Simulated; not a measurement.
# Pr3TaO6, r2SCAN +U: a self-consistent calculation at fixed positions

Program: an electronic-structure code (development build), plane waves with its own PAW datasets. The cell is a known structure type with other elements put in, at an estimated volume. It was generated, and needn't be a real material.

## Input

Lengths are in Å, energies in eV and positions fractional. Keys for the starting density, mixing and convergence are left out.

```yaml
crystal:
  lattice:
    - [0.0, 4.09757806, 4.09757806]
    - [4.09757806, 0.0, 4.09757806]
    - [4.09757806, 4.09757806, 0.0]
  atoms:
    - { symbol: Pr, position: [0.5, 0.5, 0.5], spin: 2.0 }
    - { symbol: Ta, position: [0.0, 0.0, 0.0], spin: 0.0 }
    - { symbol: O, position: [0.75, 0.25, 0.25], spin: 0.0 }
    - { symbol: O, position: [0.25, 0.75, 0.25], spin: 0.0 }
    - { symbol: O, position: [0.25, 0.75, 0.75], spin: 0.0 }
    - { symbol: O, position: [0.75, 0.25, 0.75], spin: 0.0 }
    - { symbol: O, position: [0.25, 0.25, 0.75], spin: 0.0 }
    - { symbol: O, position: [0.75, 0.75, 0.25], spin: 0.0 }
    - { symbol: Pr, position: [0.25, 0.25, 0.25], spin: 2.0 }
    - { symbol: Pr, position: [0.75, 0.75, 0.75], spin: 2.0 }
kpoints:
  mp_grid: { grid: [4, 4, 4], shift: [0.0, 0.0, 0.0] }
magnetization:
  spin_polarized: true
scf:
  occupations: { method: cold, width: 0.2196 }
hamiltonian:
  pseudopotentials: { kind: paw }
  xc: r2scan
  hubbard:
    projectors: all-electron-ortho-atomic
    sites: [{ species: Pr, l: f, u: 3.22, j: 0.99 }]
basis:
  ecutwfc: 500
```

## Result

- Free energy: -34216.6423 eV per cell, -3421.6642 eV per atom (its zero depends on the PAW datasets)
- Energy extrapolated to zero smearing: -34216.6331 eV per cell
- Valence electrons: 88
- k-points at the start of the run: 36 (the crystal's symmetry wasn't imposed)
- Spin: collinear
- Total spin moment of the cell: about 7.8 μB

Electrons near each atom are the smooth valence density's integral over a sphere (radii in Å: Pr 1.40, Ta 1.40, O 0.95). The spheres may overlap, only waves up to 11 Å⁻¹ are summed, and the values aren't ionic charges. The spin moments are the program's own, from other spheres that don't overlap.

| Atom | Electrons | Spin moment, μB |
|---|---|---|
| Pr 1 | 11.56 | 1.48 |
| Ta 2 | 11.63 | 0.15 |
| O 3 | 5.82 | -0.03 |
| O 4 | 5.82 | -0.03 |
| O 5 | 5.82 | -0.03 |
| O 6 | 5.82 | -0.03 |
| O 7 | 5.82 | -0.03 |
| O 8 | 5.82 | -0.03 |
| Pr 9 | 10.53 | 2.79 |
| Pr 10 | 10.53 | 2.79 |

Long-wave Fourier components of the smooth valence density, as its integral over the cell times exp(-iG·r), in electrons:

| h k l | d, Å | Re | Im |
|---|---|---|---|
| 0 0 1 | 4.731 | 0.38 | 0.00 |
| 0 1 0 | 4.731 | 0.38 | 0.00 |
| 1 0 0 | 4.731 | 0.38 | 0.00 |
| 1 1 1 | 4.731 | 0.39 | 0.00 |
| 0 1 1 | 4.098 | 11.0 | 0.00 |
| 1 0 1 | 4.098 | 11.0 | 0.00 |
| 1 1 0 | 4.098 | 11.0 | 0.00 |
| 0 1 -1 | 2.897 | 13.9 | 0.00 |
| 1 0 -1 | 2.897 | 13.9 | 0.00 |
| 1 1 2 | 2.897 | 13.9 | 0.00 |
| 1 2 1 | 2.897 | 13.9 | 0.00 |
| 1 -1 0 | 2.897 | 13.9 | 0.00 |
| 2 1 1 | 2.897 | 13.9 | 0.00 |
| 0 1 2 | 2.471 | 0.94 | 0.00 |

This state isn't known to be the ground state. An open f shell has many self-consistent states, and a run often ends in a higher one.
